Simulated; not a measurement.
# K2OsCl6, PBE: a self-consistent calculation at fixed positions

Program: an electronic-structure code (development build), plane waves with its own PAW datasets. The cell matches entry 1011311 of the Crystallography Open Database, at 0.973 times its volume per atom.

## Input

Lengths are in Å, energies in eV and positions fractional. Keys for the starting density, mixing and convergence are left out.

```yaml
crystal:
  lattice:
    - [0.0, 4.81958, 4.81958]
    - [4.81958, 0.0, 4.81958]
    - [4.81958, 4.81958, 0.0]
  atoms:
    - { symbol: K, position: [0.25, 0.25, 0.25] }
    - { symbol: K, position: [0.75, 0.75, 0.75] }
    - { symbol: Os, position: [0.0, 0.0, 0.0] }
    - { symbol: Cl, position: [0.757, 0.243, 0.243] }
    - { symbol: Cl, position: [0.243, 0.757, 0.243] }
    - { symbol: Cl, position: [0.243, 0.757, 0.757] }
    - { symbol: Cl, position: [0.757, 0.243, 0.757] }
    - { symbol: Cl, position: [0.243, 0.243, 0.757] }
    - { symbol: Cl, position: [0.757, 0.757, 0.243] }
kpoints:
  mp_grid: { grid: [3, 3, 3], shift: [0.0, 0.0, 0.0] }
magnetization:
  spin_polarized: false
scf:
  occupations: { method: fermi_dirac }
  lower_state_search: "off"
hamiltonian:
  pseudopotentials: { kind: paw }
  xc: pbe
basis:
  ecutwfc: 420
```

## Result

- Free energy: -20947.4042 eV per cell, -2327.4894 eV per atom (its zero depends on the PAW datasets)
- Energy extrapolated to zero smearing: -20947.2724 eV per cell
- Valence electrons: 76
- k-points at the start of the run: 4
- Spin: not polarised

Electrons near each atom are the smooth valence density's integral over a sphere (radii in Å: K 1.40, Os 1.40, Cl 1.28). The spheres may overlap, only waves up to 11 Å⁻¹ are summed, and the values aren't ionic charges.

| Atom | Electrons |
|---|---|
| K 1 | 7.80 |
| K 2 | 7.80 |
| Os 3 | 14.89 |
| Cl 4 | 6.25 |
| Cl 5 | 6.25 |
| Cl 6 | 6.25 |
| Cl 7 | 6.25 |
| Cl 8 | 6.25 |
| Cl 9 | 6.25 |

Long-wave Fourier components of the smooth valence density, as its integral over the cell times exp(-iG·r), in electrons:

| h k l | d, Å | Re | Im |
|---|---|---|---|
| 0 0 1 | 5.565 | 14.7 | 0.00 |
| 0 1 0 | 5.565 | 14.7 | 0.00 |
| 1 0 0 | 5.565 | 14.7 | 0.00 |
| 1 1 1 | 5.565 | 14.7 | 0.00 |
| 0 1 1 | 4.820 | 9.57 | 0.00 |
| 1 0 1 | 4.820 | 9.57 | 0.00 |
| 1 1 0 | 4.820 | 9.57 | 0.00 |
| 0 1 -1 | 3.408 | 13.0 | 0.00 |
| 1 0 -1 | 3.408 | 13.0 | 0.00 |
| 1 1 2 | 3.408 | 13.0 | 0.00 |
| 1 2 1 | 3.408 | 13.0 | 0.00 |
| 1 -1 0 | 3.408 | 13.0 | 0.00 |
| 2 1 1 | 3.408 | 13.0 | 0.00 |
| 0 1 2 | 2.906 | 8.41 | 0.00 |

This state isn't known to be the ground state.
